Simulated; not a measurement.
# Cr2F4, a composed functional: a self-consistent calculation at fixed positions

Program: an electronic-structure code (development build), plane waves with its own PAW datasets. The cell is a known structure type with other elements put in, at an estimated volume. It was generated, and needn't be a real material.

## Input

Lengths are in Å, energies in eV and positions fractional. Keys for the starting density, mixing and convergence are left out.

```yaml
crystal:
  lattice:
    - [4.736173, 0.0, 0.0]
    - [0.0, 4.736173, 0.0]
    - [0.0, 0.0, 3.209602]
  atoms:
    - { symbol: Cr, position: [0.0, 0.0, 0.0], spin: 3.0 }
    - { symbol: Cr, position: [0.5, 0.5, 0.5], spin: 3.0 }
    - { symbol: F, position: [0.30346, 0.30346, 0.0] }
    - { symbol: F, position: [0.19654, 0.80346, 0.5] }
    - { symbol: F, position: [0.69654, 0.69654, 0.0] }
    - { symbol: F, position: [0.80346, 0.19654, 0.5] }
kpoints:
  mp_grid: { grid: [2, 2, 3], shift: [0, 0, 0] }
magnetization:
  spin_polarized: true
scf:
  occupations: { method: methfessel_paxton, width: 0.0182 }
hamiltonian:
  pseudopotentials: { kind: paw }
  xc: { preset: r2scan0, exx: 0.187 }
basis:
  ecutwfc: 500
```

## Result

The hybrid ran on the mesh above. Its free energy and density were then corrected to a 4×4×6 mesh, by adding the change that an r2SCAN run showed between the two meshes.

- Free energy: -10006.1250 eV per cell, -1667.6875 eV per atom (its zero depends on the PAW datasets)
- Valence electrons: 56
- k-points at the start of the run: 6
- Spin: collinear
- Total spin moment of the cell: about 8.0 μB

Electrons near each atom are the smooth valence density's integral over a sphere (radii in Å: Cr 1.40, F 0.96). The spheres may overlap, only waves up to 11 Å⁻¹ are summed, and the values aren't ionic charges. The spin moments are the program's own, from other spheres that don't overlap.

| Atom | Electrons | Spin moment, μB |
|---|---|---|
| Cr 1 | 13.35 | 3.23 |
| Cr 2 | 13.35 | 3.23 |
| F 3 | 6.81 | 0.05 |
| F 4 | 6.81 | 0.05 |
| F 5 | 6.81 | 0.05 |
| F 6 | 6.81 | 0.05 |

Long-wave Fourier components of the smooth valence density, as the integral over the cell of the density times exp(-iG·r), in electrons:

| h k l | d, Å | Re | Im |
|---|---|---|---|
| 1 1 0 | 3.349 | 22.4 | 0.00 |
| 1 -1 0 | 3.349 | 22.4 | 0.00 |
| 0 1 1 | 2.657 | 10.6 | 0.00 |
| 0 1 -1 | 2.657 | 10.6 | 0.00 |
| 1 0 1 | 2.657 | 10.6 | 0.00 |
| 1 0 -1 | 2.657 | 10.6 | 0.00 |
| 0 2 0 | 2.368 | 1.19 | 0.00 |
| 2 0 0 | 2.368 | 1.19 | 0.00 |
| 1 1 1 | 2.317 | -16.5 | 0.00 |
| 1 1 -1 | 2.317 | -16.5 | 0.00 |
| 1 -1 1 | 2.317 | 16.5 | 0.00 |
| 1 -1 -1 | 2.317 | 16.5 | 0.00 |
| 1 2 0 | 2.118 | 10.2 | 0.00 |
| 1 -2 0 | 2.118 | -10.2 | 0.00 |

This state isn't known to be the ground state. The atoms' spin moments are those before the correction to the finer mesh. A hybrid can settle in a wrong state on a partly filled d or f shell, so these values are doubtful.
